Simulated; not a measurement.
# LiBr2Cl2, r2SCAN: a self-consistent calculation at fixed positions

Program: an electronic-structure code (development build), plane waves with its own PAW datasets. The system is an isolated atom, molecule or cluster in a periodic box.

## Input

Lengths are in Å, energies in eV and positions fractional. Keys for the starting density, mixing and convergence are left out.

```yaml
crystal:
  lattice:
    - [12.711157, 0.0, 0.0]
    - [0.0, 12.711157, 0.0]
    - [0.0, 0.0, 12.711157]
  atoms:
    - { symbol: Li, position: [0.5, 0.5, 0.5] }
    - { symbol: Br, position: [0.696244143, 0.5, 0.5] }
    - { symbol: Br, position: [0.5, 0.696244143, 0.5] }
    - { symbol: Cl, position: [0.335205494, 0.5, 0.5] }
    - { symbol: Cl, position: [0.5, 0.335205494, 0.5] }
kpoints:
  mp_grid: { grid: [1, 1, 1], shift: [0.0, 0.0, 0.0] }
magnetization:
  spin_polarized: false
scf:
  occupations: { method: fermi_dirac }
  lower_state_search: "off"
hamiltonian:
  pseudopotentials: { kind: paw }
  xc: r2scan
total_charge: -1
basis:
  ecutwfc: 500
```

## Result

- Free energy: -7964.0020 eV per cell, -1592.8004 eV per atom (its zero depends on the PAW datasets)
- Energy extrapolated to zero smearing: -7963.8695 eV per cell
- Valence electrons: 32
- k-points at the start of the run: 1
- Spin: not polarised

Electrons near each atom are the smooth valence density's integral over a sphere (radii in Å: Li 1.40, Br 1.40, Cl 1.28). The spheres may overlap, only waves up to 11 Å⁻¹ are summed, and the values aren't ionic charges.

| Atom | Electrons |
|---|---|
| Li 1 | 3.41 |
| Br 2 | 5.92 |
| Br 3 | 5.92 |
| Cl 4 | 6.09 |
| Cl 5 | 6.09 |

Long-wave Fourier components of the smooth valence density, as its integral over the cell times exp(-iG·r), in electrons:

| h k l | d, Å | Re | Im |
|---|---|---|---|
| 0 0 1 | 12.711 | -30.5 | 0.00 |
| 0 1 0 | 12.711 | -22.4 | 0.50 |
| 1 0 0 | 12.711 | -22.4 | 0.50 |
| 0 1 1 | 8.988 | 21.4 | -0.41 |
| 0 1 -1 | 8.988 | 21.4 | -0.41 |
| 1 0 1 | 8.988 | 21.4 | -0.41 |
| 1 0 -1 | 8.988 | 21.4 | -0.41 |
| 1 1 0 | 8.988 | 13.7 | -0.82 |
| 1 -1 0 | 8.988 | 13.7 | 0.00 |
| 1 1 1 | 7.339 | -13.1 | 0.65 |
| 1 1 -1 | 7.339 | -13.1 | 0.65 |
| 1 -1 1 | 7.339 | -13.1 | 0.00 |
| 1 -1 -1 | 7.339 | -13.1 | 0.00 |
| 0 0 2 | 6.356 | 26.4 | 0.00 |

This state isn't known to be the ground state.
